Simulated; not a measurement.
# InGa4O8, PBE: a self-consistent calculation at fixed positions

Program: an electronic-structure code (development build), plane waves with its own PAW datasets. The cell is a known structure type with other elements put in, at an estimated volume. It was generated, and needn't be a real material.

## Input

Lengths are in Å, energies in eV and positions fractional. Keys for the starting density, mixing and convergence are left out.

```yaml
crystal:
  lattice:
    - [0.0, 3.059195, 0.0]
    - [6.194234, -1.529598, 0.0]
    - [-0.688986, 1.529598, -7.844815]
  atoms:
    - { symbol: In, position: [0.0, 0.0, 0.0] }
    - { symbol: Ga, position: [0.7576, 0.1556, 0.6404] }
    - { symbol: Ga, position: [0.2424, 0.8444, 0.3596] }
    - { symbol: Ga, position: [0.4621, 0.6433, 0.7191] }
    - { symbol: Ga, position: [0.5379, 0.3567, 0.2809] }
    - { symbol: O, position: [0.1627, 0.1071, 0.7817] }
    - { symbol: O, position: [0.8373, 0.8929, 0.2183] }
    - { symbol: O, position: [0.6446, 0.8274, 0.5382] }
    - { symbol: O, position: [0.3554, 0.1726, 0.4618] }
    - { symbol: O, position: [0.4403, 0.8068, 0.9262] }
    - { symbol: O, position: [0.5597, 0.1932, 0.0738] }
    - { symbol: O, position: [0.8912, 0.476, 0.6936] }
    - { symbol: O, position: [0.1088, 0.524, 0.3064] }
kpoints:
  mp_grid: { grid: [6, 3, 3], shift: [0.5, 0.0, 0.5] }
magnetization:
  spin_polarized: false
scf:
  occupations: { method: methfessel_paxton, width: 0.0189 }
  lower_state_search: "off"
hamiltonian:
  pseudopotentials: { kind: paw }
  xc: pbe
basis:
  ecutwfc: 420
```

## Result

- Free energy: -25268.3333 eV per cell, -1943.7179 eV per atom (its zero depends on the PAW datasets)
- Energy extrapolated to zero smearing: -25268.3330 eV per cell
- Valence electrons: 113
- k-points at the start of the run: 27
- Spin: not polarised

Electrons near each atom are the smooth valence density's integral over a sphere (radii in Å: In 1.40, Ga 1.40, O 0.95). The spheres may overlap, only waves up to 11 Å⁻¹ are summed, and the values aren't ionic charges.

| Atom | Electrons |
|---|---|
| In 1 | 12.77 |
| Ga 2 | 12.70 |
| Ga 3 | 12.70 |
| Ga 4 | 13.21 |
| Ga 5 | 13.21 |
| O 6 | 5.79 |
| O 7 | 5.79 |
| O 8 | 5.73 |
| O 9 | 5.73 |
| O 10 | 5.79 |
| O 11 | 5.79 |
| O 12 | 5.77 |
| O 13 | 5.77 |

Long-wave Fourier components of the smooth valence density, as its integral over the cell times exp(-iG·r), in electrons:

| h k l | d, Å | Re | Im |
|---|---|---|---|
| 0 0 1 | 7.845 | -10.8 | 0.00 |
| 0 1 0 | 6.170 | 16.5 | 0.00 |
| 0 1 -1 | 5.070 | 10.4 | 0.00 |
| 0 1 1 | 4.656 | 7.27 | 0.00 |
| 0 0 2 | 3.922 | -15.4 | 0.00 |
| 0 1 -2 | 3.450 | 35.3 | 0.00 |
| 0 1 2 | 3.186 | 11.2 | 0.00 |
| 0 2 0 | 3.085 | -4.49 | 0.00 |
| 0 2 -1 | 2.961 | -22.8 | 0.00 |
| 1 -1 1 | 2.929 | -11.2 | 0.00 |
| 1 0 0 | 2.929 | -11.2 | 0.00 |
| 1 -1 0 | 2.906 | -1.15 | 0.00 |
| 1 0 1 | 2.906 | -1.15 | 0.00 |
| 0 2 1 | 2.789 | 38.7 | 0.00 |

This state isn't known to be the ground state.
